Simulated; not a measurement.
# Na2As4In2K4, PBE: a self-consistent calculation at fixed positions

Program: an electronic-structure code (development build), plane waves with its own PAW datasets. The cell is strained, with displaced atoms. It was generated, and needn't be a real material.

## Input

Lengths are in Å, energies in eV and positions fractional. Keys for the starting density, mixing and convergence are left out.

```yaml
crystal:
  lattice:
    - [0.001346, -0.000637, 6.716495]
    - [6.704545, 0.013327, 0.001344]
    - [3.366645, 7.577074, -3.358293]
  atoms:
    - { symbol: Na, position: [0.212823, 0.986785, 0.962863] }
    - { symbol: Na, position: [0.749606, 0.979801, 0.021068] }
    - { symbol: As, position: [0.609813, 0.585083, 0.213924] }
    - { symbol: As, position: [0.386486, 0.340418, 0.788817] }
    - { symbol: As, position: [0.875508, 0.859837, 0.767156] }
    - { symbol: As, position: [0.123479, 0.115982, 0.224967] }
    - { symbol: In, position: [0.793484, 0.473934, 0.018508] }
    - { symbol: In, position: [0.262019, 0.51138, 0.994349] }
    - { symbol: K, position: [0.806598, 0.408484, 0.651306] }
    - { symbol: K, position: [0.12988, 0.615987, 0.312287] }
    - { symbol: K, position: [0.642912, 0.029031, 0.358686] }
    - { symbol: K, position: [0.340221, 0.945881, 0.685819] }
kpoints:
  mp_grid: { grid: [3, 3, 3], shift: [0.0, 0.5, 0.0] }
magnetization:
  spin_polarized: false
scf:
  occupations: { method: fermi_dirac, width: 0.1351 }
  lower_state_search: "off"
hamiltonian:
  pseudopotentials: { kind: paw }
  xc: pbe
basis:
  ecutwfc: 420
```

## Result

- Free energy: -39748.7408 eV per cell, -3312.3951 eV per atom (its zero depends on the PAW datasets)
- Energy extrapolated to zero smearing: -39748.7279 eV per cell
- Valence electrons: 140
- k-points at the start of the run: 14
- Spin: not polarised

Electrons near each atom are the smooth valence density's integral over a sphere (radii in Å: Na 1.40, As 1.40, In 1.40, K 1.40). The spheres may overlap, only waves up to 11 Å⁻¹ are summed, and the values aren't ionic charges.

| Atom | Electrons |
|---|---|
| Na 1 | 8.44 |
| Na 2 | 8.38 |
| As 3 | 14.05 |
| As 4 | 13.96 |
| As 5 | 13.98 |
| As 6 | 13.97 |
| In 7 | 11.38 |
| In 8 | 11.41 |
| K 9 | 7.85 |
| K 10 | 7.87 |
| K 11 | 7.86 |
| K 12 | 7.87 |

Long-wave Fourier components of the smooth valence density, as the integral over the cell of the density times exp(-iG·r), in electrons:

| h k l | d, Å | Re | Im |
|---|---|---|---|
| 0 0 1 | 7.570 | 34.4 | 0.24 |
| 1 0 -1 | 6.140 | 0.43 | -1.53 |
| 0 1 1 | 6.139 | -6.80 | 4.86 |
| 1 0 0 | 6.139 | 1.65 | 0.74 |
| 0 1 0 | 6.121 | -3.47 | -0.42 |
| 1 1 0 | 4.746 | 0.49 | 0.42 |
| 1 -1 -1 | 4.744 | 3.29 | -0.57 |
| 0 1 2 | 4.040 | -6.61 | 6.27 |
| 1 0 -2 | 4.035 | -8.10 | 5.24 |
| 1 0 1 | 4.034 | 4.36 | -5.24 |
| 1 1 1 | 4.026 | -20.4 | -4.15 |
| 1 -1 -2 | 4.025 | -27.9 | 11.1 |
| 0 1 -1 | 4.024 | -8.94 | -4.95 |
| 1 1 -1 | 4.016 | 28.0 | 4.64 |

This state isn't known to be the ground state.
